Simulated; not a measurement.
# CuTe2, a composed functional: a self-consistent calculation at fixed positions

Program: an electronic-structure code (development build), plane waves with its own PAW datasets. The cell is a crystal's, with a point defect. It was generated, and needn't be a real material.

## Input

Lengths are in Å, energies in eV and positions fractional. Keys for the starting density, mixing and convergence are left out.

```yaml
crystal:
  lattice:
    - [3.169014, -0.023109, -0.048983]
    - [-0.029967, 3.948146, 0.08839]
    - [-0.108395, 0.150835, 6.931131]
  atoms:
    - { symbol: Cu, position: [0.962917, 0.485931, 0.436049] }
    - { symbol: Te, position: [0.004934, 0.972604, 0.224281] }
    - { symbol: Te, position: [0.539804, 0.473543, 0.749115] }
kpoints:
  mp_grid: { grid: [4, 3, 2], shift: [0, 0, 0] }
magnetization:
  spin_polarized: false
scf:
  occupations: { method: fermi_dirac }
hamiltonian:
  pseudopotentials: { kind: paw }
  xc:
    exchange: pbe
    correlation: pbe
    exx: [{ coeff: 0.365, omega: 0.563 }, { coeff: 0.114 }]
basis:
  ecutwfc: 420
```

## Result

The hybrid ran on the mesh above. Its free energy and density were then corrected to a 6×5×3 mesh, by adding the change that a PBE run showed between the two meshes.

- Free energy: -20594.8526 eV per cell, -6864.9509 eV per atom (its zero depends on the PAW datasets)
- Valence electrons: 51
- k-points at the start of the run: 14
- Spin: not polarised

Electrons near each atom are the smooth valence density's integral over a sphere (radii in Å: Cu 1.40, Te 1.40). The spheres may overlap, only waves up to 11 Å⁻¹ are summed, and the values aren't ionic charges.

| Atom | Electrons |
|---|---|
| Cu 1 | 18.65 |
| Te 2 | 14.06 |
| Te 3 | 13.94 |

Long-wave Fourier components of the smooth valence density, as its integral over the cell times exp(-iG·r), in electrons:

| h k l | d, Å | Re | Im |
|---|---|---|---|
| 0 0 1 | 6.924 | -14.3 | -6.82 |
| 0 1 0 | 3.945 | -16.0 | -1.33 |
| 0 1 1 | 3.494 | 18.9 | -13.0 |
| 0 0 2 | 3.462 | -9.55 | 7.73 |
| 0 1 -1 | 3.365 | 12.8 | 15.6 |
| 1 0 0 | 3.168 | 14.9 | 5.57 |
| 1 0 -1 | 2.914 | -10.2 | 20.2 |
| 1 0 1 | 2.848 | -12.5 | -26.0 |
| 0 1 2 | 2.660 | -7.79 | -13.2 |
| 0 1 -2 | 2.547 | -10.1 | 11.3 |
| 1 -1 0 | 2.487 | 1.63 | -6.66 |
| 1 1 0 | 2.453 | 2.75 | -3.71 |
| 1 -1 -1 | 2.380 | 12.1 | -3.11 |
| 1 0 -2 | 2.373 | 11.0 | -6.34 |

This state isn't known to be the ground state.
